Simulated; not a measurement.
# O6CoReSc2, HSE06: a self-consistent calculation at fixed positions

Program: an electronic-structure code (development build), plane waves with its own PAW datasets. The cell is a known structure type with other elements put in, then strained and with its atoms displaced. It was generated, and needn't be a real material.

## Input

Lengths are in Å, energies in eV and positions fractional. Keys for the starting density, mixing and convergence are left out.

```yaml
crystal:
  lattice:
    - [-0.000208, 5.135801, 0.013055]
    - [5.118718, -0.000208, -0.006096]
    - [2.563611, 2.558466, -3.655381]
  atoms:
    - { symbol: O, position: [0.230396, 0.310649, 0.97491] }
    - { symbol: O, position: [0.26762, 0.759475, 0.039119] }
    - { symbol: O, position: [0.80352, 0.685332, 0.994094] }
    - { symbol: O, position: [0.711464, 0.228661, 0.989621] }
    - { symbol: Co, position: [0.996008, 0.002208, 0.997522] }
    - { symbol: Re, position: [0.492891, 0.515203, 0.005514] }
    - { symbol: Sc, position: [0.737953, 0.274443, 0.500123] }
    - { symbol: Sc, position: [0.234192, 0.733434, 0.529356] }
    - { symbol: O, position: [0.261146, 0.273649, 0.472717] }
    - { symbol: O, position: [0.743143, 0.727803, 0.513946] }
kpoints:
  mp_grid: { grid: [3, 3, 3], shift: [0, 0, 0] }
magnetization:
  spin_polarized: false
scf:
  occupations: { method: fermi_dirac }
hamiltonian:
  pseudopotentials: { kind: paw }
  xc: hse06
basis:
  ecutwfc: 420
```

## Result

The hybrid ran on the mesh above. Its free energy and density were then corrected to a 4×4×5 mesh, by adding the change that a PBE run showed between the two meshes.

- Free energy: -23667.2732 eV per cell, -2366.7273 eV per atom (its zero depends on the PAW datasets)
- Valence electrons: 90
- k-points at the start of the run: 14
- Spin: not polarised

Electrons near each atom are the smooth valence density's integral over a sphere (radii in Å: O 0.95, Co 1.39, Re 1.40, Sc 1.40). The spheres may overlap, only waves up to 11 Å⁻¹ are summed, and the values aren't ionic charges.

| Atom | Electrons |
|---|---|
| O 1 | 5.93 |
| O 2 | 6.02 |
| O 3 | 5.98 |
| O 4 | 5.91 |
| Co 5 | 18.08 |
| Re 6 | 16.85 |
| Sc 7 | 9.44 |
| Sc 8 | 9.50 |
| O 9 | 6.02 |
| O 10 | 5.93 |

Long-wave Fourier components of the smooth valence density, as its integral over the cell times exp(-iG·r), in electrons:

| h k l | d, Å | Re | Im |
|---|---|---|---|
| 1 0 0 | 4.214 | 3.80 | -0.42 |
| 0 1 1 | 4.199 | 3.73 | 0.74 |
| 1 0 1 | 4.194 | 3.75 | 0.50 |
| 0 1 0 | 4.190 | -2.88 | 0.86 |
| 0 0 1 | 3.659 | 18.9 | 0.92 |
| 1 -1 0 | 3.626 | 16.9 | -1.06 |
| 1 1 1 | 3.625 | 17.8 | 0.31 |
| 1 -1 -1 | 2.582 | 19.7 | 1.71 |
| 1 1 0 | 2.578 | 21.0 | 2.18 |
| 1 1 2 | 2.573 | 19.7 | -3.57 |
| 1 -1 1 | 2.569 | 19.3 | 1.68 |
| 2 0 1 | 2.568 | 23.2 | 2.67 |
| 0 2 1 | 2.559 | 23.0 | -3.56 |
| 1 0 -1 | 2.208 | 6.23 | -0.84 |

This state isn't known to be the ground state.
